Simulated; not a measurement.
# F6BK2, HSE06: a self-consistent calculation at fixed positions

Program: an electronic-structure code (development build), plane waves with its own PAW datasets. The cell is a known structure type with other elements put in, at an estimated volume. It was generated, and needn't be a real material.

## Input

Lengths are in Å, energies in eV and positions fractional. Keys for the starting density, mixing and convergence are left out.

```yaml
crystal:
  lattice:
    - [0.0, 4.013373, 4.013373]
    - [4.013373, 0.0, 4.013373]
    - [4.013373, 4.013373, 0.0]
  atoms:
    - { symbol: F, position: [0.79325, 0.20675, 0.20675] }
    - { symbol: F, position: [0.20675, 0.79325, 0.20675] }
    - { symbol: F, position: [0.20675, 0.79325, 0.79325] }
    - { symbol: F, position: [0.79325, 0.20675, 0.79325] }
    - { symbol: F, position: [0.20675, 0.20675, 0.79325] }
    - { symbol: F, position: [0.79325, 0.79325, 0.20675] }
    - { symbol: B, position: [0.0, 0.0, 0.0] }
    - { symbol: K, position: [0.25, 0.25, 0.25] }
    - { symbol: K, position: [0.75, 0.75, 0.75] }
kpoints:
  mp_grid: { grid: [2, 2, 2], shift: [0, 0, 0] }
magnetization:
  spin_polarized: false
scf:
  occupations: { method: fermi_dirac, width: 0.0119 }
hamiltonian:
  pseudopotentials: { kind: paw }
  xc: hse06
basis:
  ecutwfc: 420
```

## Result

The hybrid ran on the mesh above. Its free energy and density were then corrected to a 4×4×4 mesh, by adding the change that a PBE run showed between the two meshes.

- Free energy: -8084.5884 eV per cell, -898.2876 eV per atom (its zero depends on the PAW datasets)
- Valence electrons: 63
- k-points at the start of the run: 3
- Spin: not polarised

Electrons near each atom are the smooth valence density's integral over a sphere (radii in Å: F 0.96, B 1.15, K 1.40). The spheres may overlap, only waves up to 11 Å⁻¹ are summed, and the values aren't ionic charges.

| Atom | Electrons |
|---|---|
| F 1 | 6.70 |
| F 2 | 6.70 |
| F 3 | 6.70 |
| F 4 | 6.70 |
| F 5 | 6.70 |
| F 6 | 6.70 |
| B 7 | 3.53 |
| K 8 | 7.82 |
| K 9 | 7.82 |

Long-wave Fourier components of the smooth valence density, as its integral over the cell times exp(-iG·r), in electrons:

| h k l | d, Å | Re | Im |
|---|---|---|---|
| 0 0 1 | 4.634 | 12.0 | 0.00 |
| 0 1 0 | 4.634 | 12.0 | 0.00 |
| 1 0 0 | 4.634 | 12.0 | 0.00 |
| 1 1 1 | 4.634 | 12.0 | 0.00 |
| 0 1 1 | 4.013 | 3.10 | 0.00 |
| 1 0 1 | 4.013 | 3.10 | 0.00 |
| 1 1 0 | 4.013 | 3.10 | 0.00 |
| 0 1 -1 | 2.838 | 2.93 | 0.00 |
| 1 0 -1 | 2.838 | 2.93 | 0.00 |
| 1 1 2 | 2.838 | 2.93 | 0.00 |
| 1 2 1 | 2.838 | 2.93 | 0.00 |
| 1 -1 0 | 2.838 | 2.93 | 0.00 |
| 2 1 1 | 2.838 | 2.93 | 0.00 |
| 0 1 2 | 2.420 | -1.22 | 0.00 |

This state isn't known to be the ground state.
